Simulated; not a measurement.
# O8Mn2W2, PBE +U: a self-consistent calculation at fixed positions

Program: an electronic-structure code (development build), plane waves with its own PAW datasets. The cell matches entry 8103833 of the Crystallography Open Database, at 0.980 times its volume per atom.

## Input

Lengths are in Å, energies in eV and positions fractional. Keys for the starting density, mixing and convergence are left out.

```yaml
crystal:
  lattice:
    - [4.78717278, 0.0, 0.0]
    - [0.0, 5.72077079, 0.0]
    - [0.07581014, 0.0, 4.9355652]
  atoms:
    - { symbol: O, position: [0.2528, 0.3776, 0.108], spin: 0.0 }
    - { symbol: O, position: [0.7472, 0.3776, 0.392], spin: 0.0 }
    - { symbol: O, position: [0.7472, 0.6224, 0.892], spin: 0.0 }
    - { symbol: O, position: [0.2528, 0.6224, 0.608], spin: 0.0 }
    - { symbol: O, position: [0.21, 0.0987, 0.5568], spin: 0.0 }
    - { symbol: O, position: [0.79, 0.0987, 0.9432], spin: 0.0 }
    - { symbol: O, position: [0.79, 0.9013, 0.4432], spin: 0.0 }
    - { symbol: O, position: [0.21, 0.9013, 0.0568], spin: 0.0 }
    - { symbol: Mn, position: [0.5, 0.6804, 0.25], spin: 4.5 }
    - { symbol: Mn, position: [0.5, 0.3196, 0.75], spin: -4.5 }
    - { symbol: W, position: [0.0, 0.1815, 0.25], spin: 1.0 }
    - { symbol: W, position: [0.0, 0.8185, 0.75], spin: -1.0 }
kpoints:
  mp_grid: { grid: [4, 3, 4], shift: [0.5, 0.0, 0.5] }
magnetization:
  spin_polarized: true
scf:
  occupations: { method: cold, width: 0.0171 }
hamiltonian:
  pseudopotentials: { kind: paw }
  xc: pbe
  hubbard:
    projectors: all-electron-ortho-atomic
    sites: [{ species: Mn, l: d, u_eff: 2.39 }]
basis:
  ecutwfc: 420
```

## Result

- Free energy: -33109.4625 eV per cell, -2759.1219 eV per atom (its zero depends on the PAW datasets)
- Energy extrapolated to zero smearing: -33109.4625 eV per cell
- Valence electrons: 106
- k-points at the start of the run: 16
- Spin: collinear
- Total spin moment of the cell: about 0.0 μB

Electrons near each atom are the smooth valence density's integral over a sphere (radii in Å: O 0.95, Mn 1.40, W 1.40). The spheres may overlap, only waves up to 11 Å⁻¹ are summed, and the values aren't ionic charges. The spin moments are the program's own, from other spheres that don't overlap.

| Atom | Electrons | Spin moment, μB |
|---|---|---|
| O 1 | 5.81 | 0.00 |
| O 2 | 5.81 | 0.00 |
| O 3 | 5.81 | 0.00 |
| O 4 | 5.81 | 0.00 |
| O 5 | 5.82 | -0.01 |
| O 6 | 5.82 | -0.01 |
| O 7 | 5.82 | 0.01 |
| O 8 | 5.82 | 0.01 |
| Mn 9 | 14.16 | 4.11 |
| Mn 10 | 14.16 | -4.11 |
| W 11 | 13.78 | -0.02 |
| W 12 | 13.78 | 0.02 |

Long-wave Fourier components of the smooth valence density, as its integral over the cell times exp(-iG·r), in electrons:

| h k l | d, Å | Re | Im |
|---|---|---|---|
| 0 1 0 | 5.721 | 0.34 | 0.00 |
| 1 0 0 | 4.787 | 0.45 | 0.00 |
| 0 1 1 | 3.737 | 0.24 | 0.00 |
| 0 1 -1 | 3.737 | -0.24 | 0.00 |
| 1 1 0 | 3.671 | 21.0 | 0.00 |
| 1 -1 0 | 3.671 | 21.0 | 0.00 |
| 1 1 1 | 2.962 | -30.5 | 0.00 |
| 1 -1 1 | 2.962 | 30.5 | 0.00 |
| 1 1 -1 | 2.929 | 29.7 | 0.00 |
| 1 -1 -1 | 2.929 | -29.7 | 0.00 |
| 0 2 0 | 2.860 | -15.5 | 0.00 |
| 0 2 1 | 2.475 | -7.69 | 0.00 |
| 0 2 -1 | 2.475 | 7.69 | 0.00 |
| 0 0 2 | 2.468 | -14.4 | 0.00 |

This state isn't known to be the ground state.
